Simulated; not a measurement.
# Sn, PBE: a self-consistent calculation at fixed positions

Program: an electronic-structure code (development build), plane waves with its own PAW datasets. The system is an isolated atom, molecule or cluster in a periodic box.

## Input

Lengths are in Å, energies in eV and positions fractional. Keys for the starting density, mixing and convergence are left out.

```yaml
crystal:
  lattice:
    - [9.185391, 0.0, 0.0]
    - [0.0, 5.599711, 0.0]
    - [0.0, 0.0, 9.307]
  atoms:
    - { symbol: Sn, position: [0.093016, 0.78734, 0.241911] }
kpoints:
  mp_grid: { grid: [1, 1, 1], shift: [0.0, 0.0, 0.0] }
magnetization:
  spin_polarized: false
scf:
  occupations: { method: fermi_dirac }
  lower_state_search: "off"
hamiltonian:
  pseudopotentials: { kind: paw }
  xc: pbe
basis:
  ecutwfc: 420
```

## Result

- Free energy: -6020.7686 eV per cell, -6020.7686 eV per atom (its zero depends on the PAW datasets)
- Energy extrapolated to zero smearing: -6020.6067 eV per cell
- Valence electrons: 14
- k-points at the start of the run: 1
- Spin: not polarised

Electrons near each atom are the smooth valence density's integral over a sphere (radii in Å: Sn 1.40). The spheres may overlap, only waves up to 11 Å⁻¹ are summed, and the values aren't ionic charges.

| Atom | Electrons |
|---|---|
| Sn 1 | 11.94 |

Long-wave Fourier components of the smooth valence density, as its integral over the cell times exp(-iG·r), in electrons:

| h k l | d, Å | Re | Im |
|---|---|---|---|
| 0 0 1 | 9.307 | 0.66 | -12.9 |
| 1 0 0 | 9.185 | 10.8 | -7.12 |
| 1 0 1 | 6.538 | -6.10 | -10.3 |
| 1 0 -1 | 6.538 | 7.11 | 9.65 |
| 0 1 0 | 5.600 | 2.73 | 11.4 |
| 0 1 1 | 4.798 | 10.8 | -2.01 |
| 0 1 -1 | 4.798 | -10.6 | 3.10 |
| 1 1 0 | 4.781 | 8.02 | 7.50 |
| 1 -1 0 | 4.781 | -3.76 | -10.3 |
| 0 0 2 | 4.654 | -10.5 | -1.07 |
| 2 0 0 | 4.593 | 4.10 | -9.66 |
| 1 1 1 | 4.253 | 7.44 | -7.19 |
| 1 1 -1 | 4.253 | -6.67 | 7.91 |
| 1 -1 1 | 4.253 | -9.88 | 3.05 |

This state isn't known to be the ground state.
